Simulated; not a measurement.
# La8Cu7AuSi8, PBE: a self-consistent calculation at fixed positions

Program: an electronic-structure code (development build), plane waves with its own PAW datasets. The cell is a crystal's, with a point defect. It was generated, and needn't be a real material.

## Input

Lengths are in Å, energies in eV and positions fractional. Keys for the starting density, mixing and convergence are left out.

```yaml
crystal:
  lattice:
    - [8.287316, 0.064677, -0.012763]
    - [-4.087646, 7.338205, 0.175346]
    - [-0.0122, 0.186503, 8.379724]
  atoms:
    - { symbol: La, position: [0.985219, 0.991427, 0.004948] }
    - { symbol: La, position: [0.988205, 0.504542, 0.99414] }
    - { symbol: La, position: [0.497085, 0.995814, 0.997796] }
    - { symbol: La, position: [0.504188, 0.512052, 0.009212] }
    - { symbol: La, position: [0.991648, 0.988026, 0.501325] }
    - { symbol: La, position: [0.002793, 0.488496, 0.511323] }
    - { symbol: La, position: [0.496206, 9.0e-05, 0.50174] }
    - { symbol: La, position: [0.495264, 0.493919, 0.497001] }
    - { symbol: Cu, position: [0.199507, 0.364107, 0.240653] }
    - { symbol: Cu, position: [0.151392, 0.822941, 0.280949] }
    - { symbol: Au, position: [0.659208, 0.33899, 0.257034] }
    - { symbol: Cu, position: [0.642968, 0.835429, 0.245177] }
    - { symbol: Cu, position: [0.336577, 0.181505, 0.739247] }
    - { symbol: Cu, position: [0.345343, 0.649968, 0.726948] }
    - { symbol: Cu, position: [0.835862, 0.151768, 0.769166] }
    - { symbol: Cu, position: [0.820541, 0.673005, 0.745303] }
    - { symbol: Si, position: [0.178889, 0.337205, 0.767073] }
    - { symbol: Si, position: [0.173358, 0.832714, 0.780367] }
    - { symbol: Si, position: [0.661752, 0.335436, 0.741134] }
    - { symbol: Si, position: [0.670532, 0.833522, 0.75411] }
    - { symbol: Si, position: [0.316858, 0.170003, 0.242909] }
    - { symbol: Si, position: [0.353915, 0.662426, 0.246605] }
    - { symbol: Si, position: [0.848671, 0.182188, 0.243731] }
    - { symbol: Si, position: [0.845486, 0.658199, 0.231958] }
kpoints:
  mp_grid: { grid: [3, 3, 2], shift: [0.0, 0.0, 0.0] }
magnetization:
  spin_polarized: false
scf:
  occupations: { method: gaussian, width: 0.0156 }
  lower_state_search: "off"
hamiltonian:
  pseudopotentials: { kind: paw }
  xc: pbe
basis:
  ecutwfc: 420
```

## Result

- Free energy: -114625.7686 eV per cell, -4776.0737 eV per atom (its zero depends on the PAW datasets)
- Energy extrapolated to zero smearing: -114625.7672 eV per cell
- Valence electrons: 272
- k-points at the start of the run: 10
- Spin: not polarised

Electrons near each atom are the smooth valence density's integral over a sphere (radii in Å: La 1.40, Cu 1.40, Au 1.40, Si 1.40). The spheres may overlap, only waves up to 11 Å⁻¹ are summed, and the values aren't ionic charges.

| Atom | Electrons |
|---|---|
| La 1 | 8.22 |
| La 2 | 8.24 |
| La 3 | 8.20 |
| La 4 | 8.27 |
| La 5 | 8.18 |
| La 6 | 8.21 |
| La 7 | 8.21 |
| La 8 | 8.26 |
| Cu 9 | 18.87 |
| Cu 10 | 18.64 |
| Au 11 | 18.16 |
| Cu 12 | 18.76 |
| Cu 13 | 18.74 |
| Cu 14 | 18.73 |
| Cu 15 | 18.67 |
| Cu 16 | 18.74 |
| Si 17 | 3.51 |
| Si 18 | 3.35 |
| Si 19 | 3.40 |
| Si 20 | 3.59 |
| Si 21 | 3.49 |
| Si 22 | 3.74 |
| Si 23 | 3.40 |
| Si 24 | 3.59 |

Long-wave Fourier components of the smooth valence density, as its integral over the cell times exp(-iG·r), in electrons:

| h k l | d, Å | Re | Im |
|---|---|---|---|
| 0 0 1 | 8.373 | -3.17 | 0.83 |
| 0 1 0 | 7.364 | -5.62 | 3.91 |
| 1 0 0 | 7.270 | -7.03 | -0.71 |
| 1 -1 0 | 7.175 | 8.03 | 5.33 |
| 0 1 1 | 5.658 | 4.73 | -0.72 |
| 1 0 1 | 5.543 | -2.69 | 9.18 |
| 1 -1 -1 | 5.517 | 3.73 | -0.11 |
| 1 0 -1 | 5.438 | 6.63 | 4.57 |
| 0 1 -1 | 5.410 | -2.64 | -6.32 |
| 1 -1 1 | 5.382 | -0.20 | 10.8 |
| 1 1 0 | 4.253 | -0.54 | 9.89 |
| 1 -2 0 | 4.195 | -2.33 | 0.04 |
| 0 0 2 | 4.187 | -94.1 | -0.54 |
| 2 -1 0 | 4.143 | -2.19 | -9.01 |

This state isn't known to be the ground state.
